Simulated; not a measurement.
# RhZr, a composed functional: a self-consistent calculation at fixed positions

Program: an electronic-structure code (development build), plane waves with its own PAW datasets. The cell matches entry 1523941 of the Crystallography Open Database, at 0.965 times its volume per atom.

## Input

Lengths are in Å, energies in eV and positions fractional. Keys for the starting density, mixing and convergence are left out.

```yaml
crystal:
  lattice:
    - [3.21697138, 0.0, 0.0]
    - [0.0, 3.21697138, 0.0]
    - [0.0, 0.0, 3.21697138]
  atoms:
    - { symbol: Rh, position: [0.0, 0.0, 0.0] }
    - { symbol: Zr, position: [0.5, 0.5, 0.5] }
kpoints:
  mp_grid: { grid: [6, 6, 6], shift: [0.5, 0.5, 0.5] }
magnetization:
  spin_polarized: false
scf:
  occupations: { method: fermi_dirac }
  lower_state_search: "off"
hamiltonian:
  pseudopotentials: { kind: paw }
  xc: { exchange: pbe, correlation: pbe }
basis:
  ecutwfc: 420
```

## Result

- Free energy: -10588.1542 eV per cell, -5294.0771 eV per atom (its zero depends on the PAW datasets)
- Energy extrapolated to zero smearing: -10588.1102 eV per cell
- Valence electrons: 29
- k-points at the start of the run: 10
- Spin: not polarised

Electrons near each atom are the smooth valence density's integral over a sphere (radii in Å: Rh 1.40, Zr 1.40). The spheres may overlap, only waves up to 11 Å⁻¹ are summed, and the values aren't ionic charges.

| Atom | Electrons |
|---|---|
| Rh 1 | 16.47 |
| Zr 2 | 10.24 |

Long-wave Fourier components of the smooth valence density, as its integral over the cell times exp(-iG·r), in electrons:

| h k l | d, Å | Re | Im |
|---|---|---|---|
| 0 0 1 | 3.217 | 4.95 | 0.00 |
| 0 1 0 | 3.217 | 4.95 | 0.00 |
| 1 0 0 | 3.217 | 4.95 | 0.00 |
| 0 1 1 | 2.275 | 12.0 | 0.00 |
| 0 1 -1 | 2.275 | 12.0 | 0.00 |
| 1 0 1 | 2.275 | 12.0 | 0.00 |
| 1 0 -1 | 2.275 | 12.0 | 0.00 |
| 1 1 0 | 2.275 | 12.0 | 0.00 |
| 1 -1 0 | 2.275 | 12.0 | 0.00 |
| 1 1 1 | 1.857 | 3.12 | 0.00 |
| 1 1 -1 | 1.857 | 3.12 | 0.00 |
| 1 -1 1 | 1.857 | 3.12 | 0.00 |
| 1 -1 -1 | 1.857 | 3.12 | 0.00 |
| 0 0 2 | 1.609 | 6.23 | 0.00 |

This state isn't known to be the ground state.
